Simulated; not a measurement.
# PdAl2, PBE: a self-consistent calculation at fixed positions

Program: an electronic-structure code (development build), plane waves with its own PAW datasets. The cell is a known structure type with other elements put in, at an estimated volume. It was generated, and needn't be a real material.

## Input

Lengths are in Å, energies in eV and positions fractional. Keys for the starting density, mixing and convergence are left out.

```yaml
crystal:
  lattice:
    - [0.0, 2.97331, 2.97331]
    - [2.97331, 0.0, 2.97331]
    - [2.97331, 2.97331, 0.0]
  atoms:
    - { symbol: Pd, position: [0.0, 0.0, 0.0] }
    - { symbol: Al, position: [0.25, 0.25, 0.25] }
    - { symbol: Al, position: [0.75, 0.75, 0.75] }
kpoints:
  mp_grid: { grid: [5, 5, 5], shift: [0.0, 0.0, 0.0] }
magnetization:
  spin_polarized: false
scf:
  occupations: { method: cold, width: 0.0246 }
  lower_state_search: "off"
hamiltonian:
  pseudopotentials: { kind: paw }
  xc: pbe
basis:
  ecutwfc: 420
```

## Result

- Free energy: -8049.6329 eV per cell, -2683.2110 eV per atom (its zero depends on the PAW datasets)
- Energy extrapolated to zero smearing: -8049.6323 eV per cell
- Valence electrons: 24
- k-points at the start of the run: 10
- Spin: not polarised

Electrons near each atom are the smooth valence density's integral over a sphere (radii in Å: Pd 1.40, Al 1.40). The spheres may overlap, only waves up to 11 Å⁻¹ are summed, and the values aren't ionic charges.

| Atom | Electrons |
|---|---|
| Pd 1 | 17.61 |
| Al 2 | 2.16 |
| Al 3 | 2.16 |

Long-wave Fourier components of the smooth valence density, as its integral over the cell times exp(-iG·r), in electrons:

| h k l | d, Å | Re | Im |
|---|---|---|---|
| 0 1 0 | 3.433 | 12.8 | 0.00 |
| 1 0 0 | 3.433 | 12.8 | 0.00 |
| 1 1 1 | 3.433 | 12.8 | 0.00 |
| 0 0 1 | 3.433 | 12.8 | 0.00 |
| 0 1 1 | 2.973 | 10.7 | 0.00 |
| 1 0 1 | 2.973 | 10.7 | 0.00 |
| 1 1 0 | 2.973 | 10.7 | 0.00 |
| 1 1 2 | 2.102 | 7.68 | 0.00 |
| 1 2 1 | 2.102 | 7.68 | 0.00 |
| 1 -1 0 | 2.102 | 7.68 | 0.00 |
| 2 1 1 | 2.102 | 7.68 | 0.00 |
| 0 1 -1 | 2.102 | 7.68 | 0.00 |
| 1 0 -1 | 2.102 | 7.68 | 0.00 |
| 1 2 2 | 1.793 | 6.06 | 0.00 |

This state isn't known to be the ground state.
